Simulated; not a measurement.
# Ni4CeCd, PBE: a self-consistent calculation at fixed positions

Program: an electronic-structure code (development build), plane waves with its own PAW datasets. The cell matches entry 7222711 of the Crystallography Open Database, at 1.008 times its volume per atom.

## Input

Lengths are in Å, energies in eV and positions fractional. Keys for the starting density, mixing and convergence are left out.

```yaml
crystal:
  lattice:
    - [0.0, 3.544165, 3.544165]
    - [3.544165, 0.0, 3.544165]
    - [3.544165, 3.544165, 0.0]
  atoms:
    - { symbol: Ni, position: [0.62567, 0.62567, 0.62567] }
    - { symbol: Ni, position: [0.12299, 0.62567, 0.62567] }
    - { symbol: Ni, position: [0.62567, 0.62567, 0.12299] }
    - { symbol: Ni, position: [0.62567, 0.12299, 0.62567] }
    - { symbol: Ce, position: [0.25, 0.25, 0.25] }
    - { symbol: Cd, position: [0.0, 0.0, 0.0] }
kpoints:
  mp_grid: { grid: [5, 5, 5], shift: [0.0, 0.0, 0.0] }
magnetization:
  spin_polarized: false
scf:
  occupations: { method: fermi_dirac }
  lower_state_search: "off"
hamiltonian:
  pseudopotentials: { kind: paw }
  xc: pbe
basis:
  ecutwfc: 420
```

## Result

- Free energy: -38191.0921 eV per cell, -6365.1820 eV per atom (its zero depends on the PAW datasets)
- Energy extrapolated to zero smearing: -38191.0125 eV per cell
- Valence electrons: 104
- k-points at the start of the run: 10
- Spin: not polarised

Electrons near each atom are the smooth valence density's integral over a sphere (radii in Å: Ni 1.38, Ce 1.40, Cd 1.40). The spheres may overlap, only waves up to 11 Å⁻¹ are summed, and the values aren't ionic charges.

| Atom | Electrons |
|---|---|
| Ni 1 | 17.76 |
| Ni 2 | 17.76 |
| Ni 3 | 17.76 |
| Ni 4 | 17.76 |
| Ce 5 | 9.37 |
| Cd 6 | 18.77 |

Long-wave Fourier components of the smooth valence density, as the integral over the cell of the density times exp(-iG·r), in electrons:

| h k l | d, Å | Re | Im |
|---|---|---|---|
| 0 0 1 | 4.092 | -5.56 | 15.0 |
| 0 1 0 | 4.092 | -5.56 | 15.0 |
| 1 0 0 | 4.092 | -5.56 | 15.0 |
| 1 1 1 | 4.092 | -5.56 | -15.0 |
| 0 1 1 | 3.544 | 8.51 | 0.00 |
| 1 0 1 | 3.544 | 8.51 | 0.00 |
| 1 1 0 | 3.544 | 8.51 | 0.00 |
| 0 1 -1 | 2.506 | 14.8 | 0.00 |
| 1 0 -1 | 2.506 | 14.8 | 0.00 |
| 1 1 2 | 2.506 | 14.8 | 0.00 |
| 1 -1 0 | 2.506 | 14.8 | 0.00 |
| 1 2 1 | 2.506 | 14.8 | 0.00 |
| 2 1 1 | 2.506 | 14.8 | 0.00 |
| 0 1 2 | 2.137 | 25.6 | 17.4 |

This state isn't known to be the ground state. Spin polarisation was switched off, and a magnetic state may lie much lower.
